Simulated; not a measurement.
# B4Cu2Si2Os2Ho, r2SCAN: a self-consistent calculation at fixed positions

Program: an electronic-structure code (development build), plane waves with its own PAW datasets. The cell is a stack of two films. It was generated, and needn't be a real material.

## Input

Lengths are in Å, energies in eV and positions fractional. Keys for the starting density, mixing and convergence are left out.

```yaml
crystal:
  lattice:
    - [5.031925, -0.002467, 0.003551]
    - [-1.241346, -3.298283, -0.004576]
    - [0.005822, 0.009227, 8.265214]
  atoms:
    - { symbol: B, position: [0.799179, 0.828627, 0.123099] }
    - { symbol: B, position: [0.164794, 0.528759, 0.301281] }
    - { symbol: B, position: [0.671355, 0.287482, 0.063612] }
    - { symbol: B, position: [0.049534, 0.971057, 0.239544] }
    - { symbol: Cu, position: [0.232349, 0.57039, 0.091618] }
    - { symbol: Cu, position: [0.610793, 0.241709, 0.26515] }
    - { symbol: Si, position: [0.892079, 0.280604, 0.448821] }
    - { symbol: Si, position: [0.600781, 0.620516, 0.909773] }
    - { symbol: Os, position: [0.668996, 0.661972, 0.530112] }
    - { symbol: Os, position: [0.823064, 0.23585, 0.823756] }
    - { symbol: Ho, position: [0.242428, 0.943798, 0.677839] }
kpoints:
  mp_grid: { grid: [4, 6, 2], shift: [0.0, 0.0, 0.5] }
magnetization:
  spin_polarized: false
scf:
  occupations: { method: fermi_dirac }
  lower_state_search: standard
hamiltonian:
  pseudopotentials: { kind: paw }
  xc: r2scan
basis:
  ecutwfc: 500
```

## Result

- Free energy: -49280.9786 eV per cell, -4480.0890 eV per atom (its zero depends on the PAW datasets)
- Energy extrapolated to zero smearing: -49280.7692 eV per cell
- Valence electrons: 111
- k-points at the start of the run: 24
- Spin: not polarised

Electrons near each atom are the smooth valence density's integral over a sphere (radii in Å: B 1.15, Cu 1.40, Si 1.40, Os 1.40, Ho 1.40). The spheres may overlap, only waves up to 11 Å⁻¹ are summed, and the values aren't ionic charges.

| Atom | Electrons |
|---|---|
| B 1 | 3.31 |
| B 2 | 3.35 |
| B 3 | 3.67 |
| B 4 | 3.17 |
| Cu 5 | 19.00 |
| Cu 6 | 19.43 |
| Si 7 | 5.08 |
| Si 8 | 4.83 |
| Os 9 | 15.29 |
| Os 10 | 15.37 |
| Ho 11 | 19.07 |

Long-wave Fourier components of the smooth valence density, as its integral over the cell times exp(-iG·r), in electrons:

| h k l | d, Å | Re | Im |
|---|---|---|---|
| 0 0 1 | 8.265 | 0.47 | -1.97 |
| 1 0 0 | 4.710 | -8.01 | 3.81 |
| 0 0 2 | 4.133 | -15.1 | -18.8 |
| 1 0 1 | 4.093 | 11.0 | 1.74 |
| 1 0 -1 | 4.091 | 2.48 | -21.0 |
| 1 -1 0 | 3.303 | -20.1 | -6.43 |
| 0 1 0 | 3.299 | -4.79 | -5.10 |
| 1 0 2 | 3.107 | -25.5 | 0.05 |
| 1 0 -2 | 3.106 | 30.6 | -1.64 |
| 1 -1 1 | 3.070 | -10.3 | 23.2 |
| 0 1 -1 | 3.066 | -2.83 | -23.3 |
| 1 -1 -1 | 3.064 | -18.1 | 13.1 |
| 0 1 1 | 3.062 | -20.0 | 11.0 |
| 0 0 3 | 2.755 | -1.42 | -0.06 |

This state isn't known to be the ground state.
